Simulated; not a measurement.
# Ni2S4, a composed functional: a self-consistent calculation at fixed positions

Program: an electronic-structure code (development build), plane waves with its own PAW datasets. The cell is a known structure type with other elements put in, then strained and with its atoms displaced. It was generated, and needn't be a real material.

## Input

Lengths are in Å, energies in eV and positions fractional. Keys for the starting density, mixing and convergence are left out.

```yaml
crystal:
  lattice:
    - [5.222448, -0.096992, 0.144523]
    - [-0.096992, 5.221879, -0.085137]
    - [0.101891, -0.060023, 3.799697]
  atoms:
    - { symbol: Ni, position: [0.934605, 0.034647, 0.913089], spin: 2.0 }
    - { symbol: Ni, position: [0.532557, 0.519897, 0.545096], spin: 2.0 }
    - { symbol: S, position: [0.295682, 0.28801, 0.945069] }
    - { symbol: S, position: [0.211323, 0.832344, 0.499835] }
    - { symbol: S, position: [0.768196, 0.714244, 0.071599] }
    - { symbol: S, position: [0.819493, 0.228765, 0.442565] }
kpoints:
  mp_grid: { grid: [4, 4, 5], shift: [0, 0, 0] }
magnetization:
  spin_polarized: true
scf:
  occupations: { method: fermi_dirac, width: 0.0232 }
hamiltonian:
  pseudopotentials: { kind: paw }
  xc:
    exchange: pbe
    correlation: pbe
    exx: [{ coeff: 0.166, omega: 0.917 }, { coeff: 0.113 }]
basis:
  ecutwfc: 420
```

## Result

- Free energy: -15284.7590 eV per cell, -2547.4598 eV per atom (its zero depends on the PAW datasets)
- Energy extrapolated to zero smearing: -15284.7586 eV per cell
- Valence electrons: 60
- k-points at the start of the run: 42
- Spin: collinear
- Total spin moment of the cell: about 0.1 μB

Electrons near each atom are the smooth valence density's integral over a sphere (radii in Å: Ni 1.38, S 1.32). The spheres may overlap, only waves up to 11 Å⁻¹ are summed, and the values aren't ionic charges. The spin moments are the program's own, from other spheres that don't overlap.

| Atom | Electrons | Spin moment, μB |
|---|---|---|
| Ni 1 | 18.33 | -0.36 |
| Ni 2 | 17.70 | 0.72 |
| S 3 | 5.13 | 0.04 |
| S 4 | 5.06 | -0.17 |
| S 5 | 5.46 | -0.02 |
| S 6 | 5.35 | -0.03 |

Long-wave Fourier components of the smooth valence density, as its integral over the cell times exp(-iG·r), in electrons:

| h k l | d, Å | Re | Im |
|---|---|---|---|
| 0 1 0 | 5.217 | 0.53 | -2.02 |
| 1 0 0 | 5.214 | 1.23 | 9.59 |
| 0 0 1 | 3.794 | -1.91 | 10.3 |
| 1 -1 0 | 3.756 | 27.9 | 5.69 |
| 1 1 0 | 3.624 | 28.2 | -2.46 |
| 1 0 1 | 3.149 | 20.9 | 4.35 |
| 0 1 -1 | 3.114 | 19.7 | -7.07 |
| 0 1 1 | 3.025 | 23.7 | -1.01 |
| 1 0 -1 | 2.993 | 22.2 | 0.24 |
| 1 -1 1 | 2.754 | 0.14 | 16.7 |
| 1 1 1 | 2.642 | -8.74 | 17.3 |
| 0 2 0 | 2.609 | 17.4 | -7.21 |
| 2 0 0 | 2.607 | 13.8 | 6.27 |
| 1 1 -1 | 2.600 | -6.82 | -1.66 |

This state isn't known to be the ground state.
